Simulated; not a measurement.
# Zr2S2, Hartree-Fock: a self-consistent calculation at fixed positions

Program: an electronic-structure code (development build), plane waves with its own PAW datasets. The cell is a known structure type with other elements put in, at an estimated volume. It was generated, and needn't be a real material.

## Input

Lengths are in Å, energies in eV and positions fractional. Keys for the starting density, mixing and convergence are left out.

```yaml
crystal:
  lattice:
    - [1.93462, 3.350854, 0.0]
    - [-1.93462, 3.350854, 0.0]
    - [0.0, 0.0, 6.344012]
  atoms:
    - { symbol: Zr, position: [0.33333, 0.33334, 0.0] }
    - { symbol: Zr, position: [0.66666, 0.66667, 0.5] }
    - { symbol: S, position: [0.33333, 0.33334, 0.375] }
    - { symbol: S, position: [0.66666, 0.66667, 0.875] }
kpoints:
  mp_grid: { grid: [3, 3, 2], shift: [0, 0, 0] }
magnetization:
  spin_polarized: false
scf:
  occupations: { method: fermi_dirac }
hamiltonian:
  pseudopotentials: { kind: paw }
  xc: hf
basis:
  ecutwfc: 420
```

## Result

The hybrid ran on the mesh above. Its free energy and density were then corrected to a 5×5×3 mesh, by adding the change that a PBE run showed between the two meshes.

- Free energy: -10051.3675 eV per cell, -2512.8419 eV per atom (its zero depends on the PAW datasets)
- Valence electrons: 36
- k-points at the start of the run: 6
- Spin: not polarised

Electrons near each atom are the smooth valence density's integral over a sphere (radii in Å: Zr 1.40, S 1.32). The spheres may overlap, only waves up to 11 Å⁻¹ are summed, and the values aren't ionic charges.

| Atom | Electrons |
|---|---|
| Zr 1 | 10.20 |
| Zr 2 | 10.20 |
| S 3 | 5.98 |
| S 4 | 5.98 |

Long-wave Fourier components of the smooth valence density, as its integral over the cell times exp(-iG·r), in electrons:

| h k l | d, Å | Re | Im |
|---|---|---|---|
| 0 1 0 | 3.351 | -9.61 | 0.00 |
| 1 0 0 | 3.351 | -9.61 | 0.00 |
| 1 1 0 | 3.351 | -9.61 | 0.00 |
| 0 0 2 | 3.172 | 12.4 | 5.75 |
| 0 1 1 | 2.963 | -3.23 | -6.70 |
| 0 1 -1 | 2.963 | 3.23 | -6.70 |
| 1 0 1 | 2.963 | -3.23 | -6.70 |
| 1 0 -1 | 2.963 | 3.23 | -6.70 |
| 1 1 1 | 2.963 | 3.23 | 6.70 |
| 1 1 -1 | 2.963 | -3.23 | 6.70 |
| 0 1 2 | 2.304 | -3.98 | -1.54 |
| 0 1 -2 | 2.304 | -3.98 | 1.54 |
| 1 0 2 | 2.304 | -3.98 | -1.54 |
| 1 0 -2 | 2.304 | -3.98 | 1.54 |

This state isn't known to be the ground state.
